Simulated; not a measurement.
# In2Br2Ge6Te, a composed functional: a self-consistent calculation at fixed positions

Program: an electronic-structure code (development build), plane waves with its own PAW datasets. The cell is a crystal's, with a point defect. It was generated, and needn't be a real material.

## Input

Lengths are in Å, energies in eV and positions fractional. Keys for the starting density, mixing and convergence are left out.

```yaml
crystal:
  lattice:
    - [6.714311, 0.00323, 0.00129]
    - [-3.354358, 5.803898, -0.002226]
    - [0.0012, -0.001698, 6.238222]
  atoms:
    - { symbol: In, position: [0.329927, 0.667013, 0.74301] }
    - { symbol: In, position: [0.666294, 0.33161, 0.24618] }
    - { symbol: Br, position: [0.003878, 0.998742, 0.007533] }
    - { symbol: Br, position: [0.995581, 0.999764, 0.506126] }
    - { symbol: Ge, position: [0.193825, 0.385033, 0.246858] }
    - { symbol: Ge, position: [0.807524, 0.192276, 0.752032] }
    - { symbol: Ge, position: [0.618389, 0.807242, 0.252503] }
    - { symbol: Ge, position: [0.807358, 0.616299, 0.74993] }
    - { symbol: Ge, position: [0.194064, 0.807489, 0.252133] }
    - { symbol: Ge, position: [0.37957, 0.190388, 0.752172] }
    - { symbol: Te, position: [0.05551, 0.522517, 0.05967] }
kpoints:
  mp_grid: { grid: [3, 3, 3], shift: [0.5, 0.5, 0.5] }
magnetization:
  spin_polarized: false
scf:
  occupations: { method: fermi_dirac }
  lower_state_search: "off"
hamiltonian:
  pseudopotentials: { kind: paw }
  xc: { exchange: r2scan, correlation: pbesol }
basis:
  ecutwfc: 500
```

## Result

- Free energy: -49676.5315 eV per cell, -4516.0483 eV per atom (its zero depends on the PAW datasets)
- Energy extrapolated to zero smearing: -49676.4408 eV per cell
- Valence electrons: 140
- k-points at the start of the run: 14
- Spin: not polarised

Electrons near each atom are the smooth valence density's integral over a sphere (radii in Å: In 1.40, Br 1.40, Ge 1.40, Te 1.40). The spheres may overlap, only waves up to 11 Å⁻¹ are summed, and the values aren't ionic charges.

| Atom | Electrons |
|---|---|
| In 1 | 11.43 |
| In 2 | 11.44 |
| Br 3 | 6.29 |
| Br 4 | 6.24 |
| Ge 5 | 13.66 |
| Ge 6 | 12.68 |
| Ge 7 | 12.60 |
| Ge 8 | 12.68 |
| Ge 9 | 13.47 |
| Ge 10 | 12.60 |
| Te 11 | 15.40 |

Long-wave Fourier components of the smooth valence density, as its integral over the cell times exp(-iG·r), in electrons:

| h k l | d, Å | Re | Im |
|---|---|---|---|
| 0 0 1 | 6.238 | 12.7 | -5.17 |
| 1 0 0 | 5.815 | 11.9 | -5.03 |
| 1 -1 0 | 5.810 | -14.0 | 2.77 |
| 0 1 0 | 5.806 | -14.2 | 2.05 |
| 1 0 1 | 4.254 | -1.44 | -7.21 |
| 1 0 -1 | 4.253 | 22.5 | 0.11 |
| 1 -1 1 | 4.253 | 1.06 | 5.72 |
| 0 1 -1 | 4.251 | -22.2 | -4.17 |
| 1 -1 -1 | 4.250 | -22.3 | -2.60 |
| 0 1 1 | 4.249 | 0.22 | 4.73 |
| 2 -1 0 | 3.357 | -1.45 | 5.79 |
| 1 1 0 | 3.354 | -1.75 | 5.01 |
| 1 -2 0 | 3.352 | 17.5 | -0.82 |
| 0 0 2 | 3.119 | -61.6 | -7.44 |

This state isn't known to be the ground state.
